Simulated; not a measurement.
# Ca2Ni2Ge2H2, PBEsol: a self-consistent calculation at fixed positions

Program: an electronic-structure code (development build), plane waves with its own PAW datasets. The cell is strained, with displaced atoms. It was generated, and needn't be a real material.

## Input

Lengths are in Å, energies in eV and positions fractional. Keys for the starting density, mixing and convergence are left out.

```yaml
crystal:
  lattice:
    - [4.210395, -0.037375, 0.043688]
    - [-0.037375, 4.174399, -0.074121]
    - [0.084728, -0.143751, 7.596262]
  atoms:
    - { symbol: Ca, position: [0.247054, 0.276007, 0.151918] }
    - { symbol: Ca, position: [0.74045, 0.769368, 0.874816] }
    - { symbol: Ni, position: [0.808002, 0.280681, 0.499652] }
    - { symbol: Ni, position: [0.238058, 0.738639, 0.497523] }
    - { symbol: Ge, position: [0.232091, 0.214105, 0.665014] }
    - { symbol: Ge, position: [0.764155, 0.754966, 0.338163] }
    - { symbol: H, position: [0.754955, 0.269437, 0.993881] }
    - { symbol: H, position: [0.305781, 0.749343, 0.998936] }
kpoints:
  mp_grid: { grid: [4, 4, 3], shift: [0.0, 0.0, 0.0] }
magnetization:
  spin_polarized: false
scf:
  occupations: { method: fermi_dirac }
  lower_state_search: "off"
hamiltonian:
  pseudopotentials: { kind: paw }
  xc: pbesol
basis:
  ecutwfc: 420
```

## Result

- Free energy: -23739.1271 eV per cell, -2967.3909 eV per atom (its zero depends on the PAW datasets)
- Energy extrapolated to zero smearing: -23739.0824 eV per cell
- Valence electrons: 86
- k-points at the start of the run: 26
- Spin: not polarised

Electrons near each atom are the smooth valence density's integral over a sphere (radii in Å: Ca 1.40, Ni 1.38, Ge 1.40, H 0.66). The spheres may overlap, only waves up to 11 Å⁻¹ are summed, and the values aren't ionic charges.

| Atom | Electrons |
|---|---|
| Ca 1 | 8.42 |
| Ca 2 | 8.43 |
| Ni 3 | 17.68 |
| Ni 4 | 17.69 |
| Ge 5 | 13.05 |
| Ge 6 | 13.03 |
| H 7 | 0.63 |
| H 8 | 0.64 |

Long-wave Fourier components of the smooth valence density, as its integral over the cell times exp(-iG·r), in electrons:

| h k l | d, Å | Re | Im |
|---|---|---|---|
| 0 0 1 | 7.591 | -34.5 | -1.09 |
| 1 0 0 | 4.209 | 8.39 | -0.90 |
| 0 1 0 | 4.172 | -1.59 | 0.59 |
| 0 0 2 | 3.796 | 19.3 | 1.21 |
| 1 0 1 | 3.715 | 0.07 | 1.44 |
| 0 1 -1 | 3.714 | -6.21 | -2.93 |
| 1 0 -1 | 3.649 | -16.1 | 1.81 |
| 0 1 1 | 3.601 | 10.8 | 3.50 |
| 1 -1 0 | 2.989 | 1.68 | 2.86 |
| 1 1 0 | 2.938 | -3.18 | -6.46 |
| 0 1 -2 | 2.860 | 22.6 | 2.33 |
| 1 0 2 | 2.849 | -22.0 | 0.74 |
| 1 -1 1 | 2.821 | 22.4 | -0.27 |
| 1 0 -2 | 2.790 | 30.7 | 1.79 |

This state isn't known to be the ground state.
